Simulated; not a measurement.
# Na2Au2O4, r2SCAN: a self-consistent calculation at fixed positions

Program: an electronic-structure code (development build), plane waves with its own PAW datasets. The cell is strained, with displaced atoms. It was generated, and needn't be a real material.

## Input

Lengths are in Å, energies in eV and positions fractional. Keys for the starting density, mixing and convergence are left out.

```yaml
crystal:
  lattice:
    - [3.97932, 0.002251, 0.001423]
    - [1.986374, -5.801955, 0.007312]
    - [-0.002076, 0.006598, -5.775233]
  atoms:
    - { symbol: Na, position: [0.30322, 0.378787, 0.752742] }
    - { symbol: Na, position: [0.68877, 0.623704, 0.252133] }
    - { symbol: Au, position: [0.986828, 0.036186, 0.750037] }
    - { symbol: Au, position: [0.021378, 0.966341, 0.245883] }
    - { symbol: O, position: [0.112382, 0.766232, 0.992033] }
    - { symbol: O, position: [0.867562, 0.23781, 0.502284] }
    - { symbol: O, position: [0.885191, 0.233985, 0.999091] }
    - { symbol: O, position: [0.12329, 0.763486, 0.501221] }
kpoints:
  mp_grid: { grid: [5, 3, 3], shift: [0.5, 0.5, 0.5] }
magnetization:
  spin_polarized: false
scf:
  occupations: { method: fermi_dirac }
  lower_state_search: "off"
hamiltonian:
  pseudopotentials: { kind: paw }
  xc: r2scan
basis:
  ecutwfc: 500
```

## Result

- Free energy: -31572.8587 eV per cell, -3946.6073 eV per atom (its zero depends on the PAW datasets)
- Energy extrapolated to zero smearing: -31572.8586 eV per cell
- Valence electrons: 80
- k-points at the start of the run: 23
- Spin: not polarised

Electrons near each atom are the smooth valence density's integral over a sphere (radii in Å: Na 1.40, Au 1.40, O 0.95). The spheres may overlap, only waves up to 11 Å⁻¹ are summed, and the values aren't ionic charges.

| Atom | Electrons |
|---|---|
| Na 1 | 8.25 |
| Na 2 | 8.24 |
| Au 3 | 18.58 |
| Au 4 | 18.43 |
| O 5 | 5.70 |
| O 6 | 5.70 |
| O 7 | 5.73 |
| O 8 | 5.68 |

Long-wave Fourier components of the smooth valence density, as the integral over the cell of the density times exp(-iG·r), in electrons:

| h k l | d, Å | Re | Im |
|---|---|---|---|
| 0 1 0 | 5.803 | 22.4 | -0.16 |
| 0 0 1 | 5.775 | 0.43 | 0.45 |
| 0 1 -1 | 4.098 | -15.7 | 0.01 |
| 0 1 1 | 4.089 | 16.8 | -0.18 |
| 1 0 0 | 3.765 | 36.4 | -0.57 |
| 1 1 0 | 3.763 | 36.2 | -0.77 |
| 1 1 -1 | 3.155 | 9.77 | 0.13 |
| 1 0 1 | 3.154 | 11.1 | 0.28 |
| 1 0 -1 | 3.154 | -9.32 | -1.01 |
| 1 1 1 | 3.151 | -10.0 | 0.03 |
| 0 2 0 | 2.901 | 3.44 | -0.25 |
| 0 0 2 | 2.888 | -18.0 | 0.12 |
| 1 -1 0 | 2.775 | 21.5 | -0.20 |
| 1 2 0 | 2.772 | 22.2 | -0.86 |

This state isn't known to be the ground state.
